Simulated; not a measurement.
# Cs2Se2Ag2Cl2, HSE06: a self-consistent calculation at fixed positions

Program: an electronic-structure code (development build), plane waves with its own PAW datasets. The cell is a known structure type with other elements put in, at an estimated volume. It was generated, and needn't be a real material.

## Input

Lengths are in Å, energies in eV and positions fractional. Keys for the starting density, mixing and convergence are left out.

```yaml
crystal:
  lattice:
    - [4.598842, 0.0, 0.0]
    - [2.299421, -7.454127, 0.0]
    - [0.0, 0.0, -7.271043]
  atoms:
    - { symbol: Cs, position: [0.39647, 0.20706, 0.25] }
    - { symbol: Cs, position: [0.60353, 0.79294, 0.75] }
    - { symbol: Se, position: [0.29755, 0.4049, 0.75] }
    - { symbol: Se, position: [0.70245, 0.5951, 0.25] }
    - { symbol: Ag, position: [0.88317, 0.23366, 0.75] }
    - { symbol: Ag, position: [0.11683, 0.76634, 0.25] }
    - { symbol: Cl, position: [0.0, 0.0, 0.5] }
    - { symbol: Cl, position: [0.0, 0.0, 0.0] }
kpoints:
  mp_grid: { grid: [3, 1, 2], shift: [0, 0, 0] }
magnetization:
  spin_polarized: false
scf:
  occupations: { method: fermi_dirac, width: 0.0147 }
hamiltonian:
  pseudopotentials: { kind: paw }
  xc: hse06
basis:
  ecutwfc: 420
```

## Result

The hybrid ran on the mesh above. Its free energy and density were then corrected to a 4×3×3 mesh, by adding the change that a PBE run showed between the two meshes.

- Free energy: -39645.6989 eV per cell, -4955.7124 eV per atom (its zero depends on the PAW datasets)
- Valence electrons: 102
- k-points at the start of the run: 4
- Spin: not polarised

Electrons near each atom are the smooth valence density's integral over a sphere (radii in Å: Cs 1.40, Se 1.40, Ag 1.40, Cl 1.28). The spheres may overlap, only waves up to 11 Å⁻¹ are summed, and the values aren't ionic charges.

| Atom | Electrons |
|---|---|
| Cs 1 | 6.71 |
| Cs 2 | 6.71 |
| Se 3 | 14.83 |
| Se 4 | 14.83 |
| Ag 5 | 18.03 |
| Ag 6 | 18.03 |
| Cl 7 | 6.30 |
| Cl 8 | 6.30 |

Long-wave Fourier components of the smooth valence density, as its integral over the cell times exp(-iG·r), in electrons:

| h k l | d, Å | Re | Im |
|---|---|---|---|
| 0 1 0 | 7.454 | -4.65 | 0.00 |
| 0 1 1 | 5.205 | 36.6 | 0.00 |
| 0 1 -1 | 5.205 | -36.6 | 0.00 |
| 1 0 0 | 4.394 | 17.2 | 0.00 |
| 1 1 0 | 4.394 | 17.2 | 0.00 |
| 1 0 1 | 3.761 | -0.94 | 0.00 |
| 1 0 -1 | 3.761 | 0.94 | 0.00 |
| 1 1 1 | 3.761 | 0.94 | 0.00 |
| 1 1 -1 | 3.761 | -0.94 | 0.00 |
| 0 2 0 | 3.727 | -17.4 | 0.00 |
| 0 0 2 | 3.635 | -51.9 | 0.00 |
| 1 2 0 | 3.375 | 13.1 | 0.00 |
| 1 -1 0 | 3.375 | 13.1 | 0.00 |
| 0 2 1 | 3.317 | -19.8 | 0.00 |

This state isn't known to be the ground state.
